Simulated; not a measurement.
# LaAgGa3, r2SCAN: a self-consistent calculation at fixed positions

Program: an electronic-structure code (development build), plane waves with its own PAW datasets. The cell is a known structure type with other elements put in, then strained and with its atoms displaced. It was generated, and needn't be a real material.

## Input

Lengths are in Å, energies in eV and positions fractional. Keys for the starting density, mixing and convergence are left out.

```yaml
crystal:
  lattice:
    - [0.017768, 4.288238, -0.009538]
    - [4.300884, 0.017768, 0.012559]
    - [2.143775, 2.164813, -5.324791]
  atoms:
    - { symbol: La, position: [0.509739, 0.57218, 0.871196] }
    - { symbol: Ag, position: [0.164479, 0.197083, 0.645658] }
    - { symbol: Ga, position: [0.993825, 0.954521, 0.078143] }
    - { symbol: Ga, position: [0.800841, 0.300732, 0.403301] }
    - { symbol: Ga, position: [0.318658, 0.846252, 0.350049] }
kpoints:
  mp_grid: { grid: [5, 5, 4], shift: [0.0, 0.5, 0.0] }
magnetization:
  spin_polarized: false
scf:
  occupations: { method: methfessel_paxton, width: 0.2714 }
  lower_state_search: "off"
hamiltonian:
  pseudopotentials: { kind: paw }
  xc: r2scan
basis:
  ecutwfc: 500
```

## Result

- Free energy: -25241.4590 eV per cell, -5048.2918 eV per atom (its zero depends on the PAW datasets)
- Energy extrapolated to zero smearing: -25241.4589 eV per cell
- Valence electrons: 69
- k-points at the start of the run: 51
- Spin: not polarised

Electrons near each atom are the smooth valence density's integral over a sphere (radii in Å: La 1.40, Ag 1.40, Ga 1.40). The spheres may overlap, only waves up to 11 Å⁻¹ are summed, and the values aren't ionic charges.

| Atom | Electrons |
|---|---|
| La 1 | 8.21 |
| Ag 2 | 18.48 |
| Ga 3 | 12.38 |
| Ga 4 | 12.15 |
| Ga 5 | 12.14 |

Long-wave Fourier components of the smooth valence density, as its integral over the cell times exp(-iG·r), in electrons:

| h k l | d, Å | Re | Im |
|---|---|---|---|
| 0 0 1 | 5.326 | -10.8 | -2.41 |
| 0 1 0 | 3.996 | 12.2 | -9.91 |
| 1 0 1 | 3.984 | 8.43 | 4.38 |
| 0 1 1 | 3.980 | 13.4 | 8.44 |
| 1 0 0 | 3.972 | 11.1 | -11.6 |
| 1 1 1 | 3.049 | 7.29 | 0.22 |
| 1 -1 0 | 3.024 | 6.74 | 0.28 |
| 0 1 -1 | 2.746 | -7.74 | 18.0 |
| 1 0 2 | 2.741 | -4.42 | -9.16 |
| 0 1 2 | 2.730 | -7.89 | -12.3 |
| 1 0 -1 | 2.729 | -4.72 | 4.75 |
| 0 0 2 | 2.663 | 1.97 | 0.94 |
| 1 1 0 | 2.647 | 14.5 | -19.8 |
| 1 1 2 | 2.645 | 14.3 | 17.9 |

This state isn't known to be the ground state.
